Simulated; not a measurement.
# Ca2Mn2Bi4, LDA with spin-orbit coupling: a self-consistent calculation at fixed positions

Program: an electronic-structure code (development build), plane waves with its own PAW datasets. The cell is strained, with displaced atoms. It was generated, and needn't be a real material.

## Input

Lengths are in Å, energies in eV and positions fractional. Keys for the starting density, mixing and convergence are left out.

```yaml
crystal:
  lattice:
    - [4.429252, 0.030661, 0.018556]
    - [0.030661, 4.381659, 0.020363]
    - [0.045688, 0.050138, 10.903381]
  atoms:
    - { symbol: Ca, position: [0.0368, 0.514382, 0.722693] }
    - { symbol: Ca, position: [0.495681, 0.012563, 0.300083] }
    - { symbol: Mn, position: [0.040041, 0.003583, 0.980171] }
    - { symbol: Mn, position: [0.420682, 0.481341, 0.992764] }
    - { symbol: Bi, position: [0.026609, 0.960838, 0.509988] }
    - { symbol: Bi, position: [0.487717, 0.542172, 0.484233] }
    - { symbol: Bi, position: [0.003336, 0.485868, 0.143764] }
    - { symbol: Bi, position: [0.477728, 0.937314, 0.834442] }
kpoints:
  mp_grid: { grid: [4, 4, 2], shift: [0.5, 0.0, 0.5] }
magnetization:
  noncollinear: true
  spin_orbit: true
scf:
  occupations: { method: cold, width: 0.1528 }
hamiltonian:
  pseudopotentials: { kind: paw_fr }
  xc: lda
basis:
  ecutwfc: 420
```

## Result

- Free energy: -59729.4838 eV per cell, -7466.1855 eV per atom (its zero depends on the PAW datasets)
- Energy extrapolated to zero smearing: -59729.4794 eV per cell
- Valence electrons: 110
- k-points at the start of the run: 16
- Spin: spinor wavefunctions, with every site's spin moment under 0.01 μB

Electrons near each atom are the smooth valence density's integral over a sphere (radii in Å: Ca 1.40, Mn 1.40, Bi 1.40). The spheres may overlap, only waves up to 11 Å⁻¹ are summed, and the values aren't ionic charges.

| Atom | Electrons |
|---|---|
| Ca 1 | 8.49 |
| Ca 2 | 8.51 |
| Mn 3 | 14.32 |
| Mn 4 | 14.38 |
| Bi 5 | 13.10 |
| Bi 6 | 13.12 |
| Bi 7 | 13.04 |
| Bi 8 | 13.11 |

Long-wave Fourier components of the smooth valence density, as its integral over the cell times exp(-iG·r), in electrons:

| h k l | d, Å | Re | Im |
|---|---|---|---|
| 0 0 1 | 10.903 | 12.1 | 3.38 |
| 0 0 2 | 5.451 | 27.2 | 6.18 |
| 1 0 0 | 4.429 | 0.92 | -15.5 |
| 0 1 0 | 4.381 | -0.66 | 7.05 |
| 1 0 1 | 4.115 | 6.54 | -8.01 |
| 1 0 -1 | 4.091 | 0.18 | -5.77 |
| 0 1 1 | 4.078 | -7.72 | 0.23 |
| 0 1 -1 | 4.052 | 2.49 | -11.0 |
| 0 0 3 | 3.634 | -5.88 | -0.88 |
| 1 0 2 | 3.451 | 4.01 | -31.7 |
| 0 1 2 | 3.430 | -4.56 | 22.0 |
| 1 0 -2 | 3.424 | 0.59 | 15.2 |
| 0 1 -2 | 3.400 | 2.12 | -19.2 |
| 1 1 0 | 3.136 | 8.75 | -0.28 |

A later search on this cell and these settings reached a lower state, so the state above isn't the ground state.
